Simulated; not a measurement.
# SNd, PBE0: a self-consistent calculation at fixed positions

Program: an electronic-structure code (development build), plane waves with its own PAW datasets. The cell is a known structure type with other elements put in, at an estimated volume. It was generated, and needn't be a real material.

## Input

Lengths are in Å, energies in eV and positions fractional. Keys for the starting density, mixing and convergence are left out.

```yaml
crystal:
  lattice:
    - [0.0, 2.878061, 2.878061]
    - [2.878061, 0.0, 2.878061]
    - [2.878061, 2.878061, 0.0]
  atoms:
    - { symbol: S, position: [0.5, 0.5, 0.5] }
    - { symbol: Nd, position: [0.0, 0.0, 0.0] }
kpoints:
  mp_grid: { grid: [3, 3, 3], shift: [0, 0, 0] }
magnetization:
  spin_polarized: false
scf:
  occupations: { method: fermi_dirac }
hamiltonian:
  pseudopotentials: { kind: paw }
  xc: pbe0
basis:
  ecutwfc: 420
```

## Result

The hybrid ran on the mesh above. Its free energy and density were then corrected to a 5×5×5 mesh, by adding the change that a PBE run showed between the two meshes.

- Free energy: -8236.2791 eV per cell, -4118.1395 eV per atom (its zero depends on the PAW datasets)
- Valence electrons: 20
- Spin: not polarised

Electrons near each atom are the smooth valence density's integral over a sphere (radii in Å: S 1.32, Nd 1.40). The spheres may overlap, only waves up to 11 Å⁻¹ are summed, and the values aren't ionic charges.

| Atom | Electrons |
|---|---|
| S 1 | 5.48 |
| Nd 2 | 11.57 |

Long-wave Fourier components of the smooth valence density, as its integral over the cell times exp(-iG·r), in electrons:

| h k l | d, Å | Re | Im |
|---|---|---|---|
| 0 0 1 | 3.323 | 4.28 | 0.00 |
| 0 1 0 | 3.323 | 4.27 | 0.00 |
| 1 0 0 | 3.323 | 4.28 | 0.00 |
| 1 1 1 | 3.323 | 4.28 | 0.00 |
| 0 1 1 | 2.878 | 8.74 | 0.00 |
| 1 0 1 | 2.878 | 8.75 | 0.00 |
| 1 1 0 | 2.878 | 8.72 | 0.00 |
| 0 1 -1 | 2.035 | 4.23 | 0.00 |
| 1 0 -1 | 2.035 | 4.25 | 0.00 |
| 1 1 2 | 2.035 | 4.18 | 0.00 |
| 1 2 1 | 2.035 | 4.27 | 0.00 |
| 1 -1 0 | 2.035 | 4.21 | 0.00 |
| 2 1 1 | 2.035 | 4.18 | 0.00 |
| 0 1 2 | 1.736 | 1.82 | 0.00 |

A later search on this cell and these settings reached a lower state, so the state above isn't the ground state.
